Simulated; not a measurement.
# Hg4Os2, PBE: a self-consistent calculation at fixed positions

Program: an electronic-structure code (development build), plane waves with its own PAW datasets. The cell is a known structure type with other elements put in, then strained and with its atoms displaced. It was generated, and needn't be a real material.

## Input

Lengths are in Å, energies in eV and positions fractional. Keys for the starting density, mixing and convergence are left out.

```yaml
crystal:
  lattice:
    - [6.028774, 0.104927, 0.05237]
    - [0.118079, 6.617138, 0.012307]
    - [0.028311, 0.005912, 3.142955]
  atoms:
    - { symbol: Hg, position: [0.153554, 0.360411, 0.026016] }
    - { symbol: Hg, position: [0.814185, 0.622424, 0.964668] }
    - { symbol: Hg, position: [0.669482, 0.137753, 0.554063] }
    - { symbol: Hg, position: [0.272482, 0.879806, 0.502837] }
    - { symbol: Os, position: [0.026927, 0.005815, 0.997268] }
    - { symbol: Os, position: [0.515542, 0.520661, 0.517874] }
kpoints:
  mp_grid: { grid: [3, 3, 6], shift: [0.0, 0.0, 0.0] }
magnetization:
  spin_polarized: false
scf:
  occupations: { method: fermi_dirac }
  lower_state_search: "off"
hamiltonian:
  pseudopotentials: { kind: paw }
  xc: pbe
basis:
  ecutwfc: 420
```

## Result

- Free energy: -78013.1491 eV per cell, -13002.1915 eV per atom (its zero depends on the PAW datasets)
- Energy extrapolated to zero smearing: -78013.0551 eV per cell
- Valence electrons: 112
- k-points at the start of the run: 28
- Spin: not polarised

Electrons near each atom are the smooth valence density's integral over a sphere (radii in Å: Hg 1.40, Os 1.40). The spheres may overlap, only waves up to 11 Å⁻¹ are summed, and the values aren't ionic charges.

| Atom | Electrons |
|---|---|
| Hg 1 | 18.75 |
| Hg 2 | 18.88 |
| Hg 3 | 18.66 |
| Hg 4 | 19.16 |
| Os 5 | 15.26 |
| Os 6 | 14.79 |

Long-wave Fourier components of the smooth valence density, as its integral over the cell times exp(-iG·r), in electrons:

| h k l | d, Å | Re | Im |
|---|---|---|---|
| 0 1 0 | 6.614 | 0.43 | -1.39 |
| 1 0 0 | 6.025 | 5.78 | -1.26 |
| 1 1 0 | 4.534 | 8.26 | -8.20 |
| 1 -1 0 | 4.378 | 6.27 | -7.45 |
| 0 2 0 | 3.307 | 16.2 | -3.37 |
| 0 0 1 | 3.143 | 0.36 | 6.54 |
| 2 0 0 | 3.013 | -14.2 | -14.7 |
| 1 2 0 | 2.943 | 43.9 | 6.97 |
| 1 -2 0 | 2.857 | -42.8 | -8.53 |
| 0 1 1 | 2.842 | -15.3 | -0.70 |
| 0 1 -1 | 2.835 | -14.2 | -3.25 |
| 1 0 1 | 2.807 | 27.6 | -2.18 |
| 2 1 0 | 2.779 | -27.8 | -8.97 |
| 1 0 -1 | 2.767 | 41.4 | 3.39 |

This state isn't known to be the ground state.
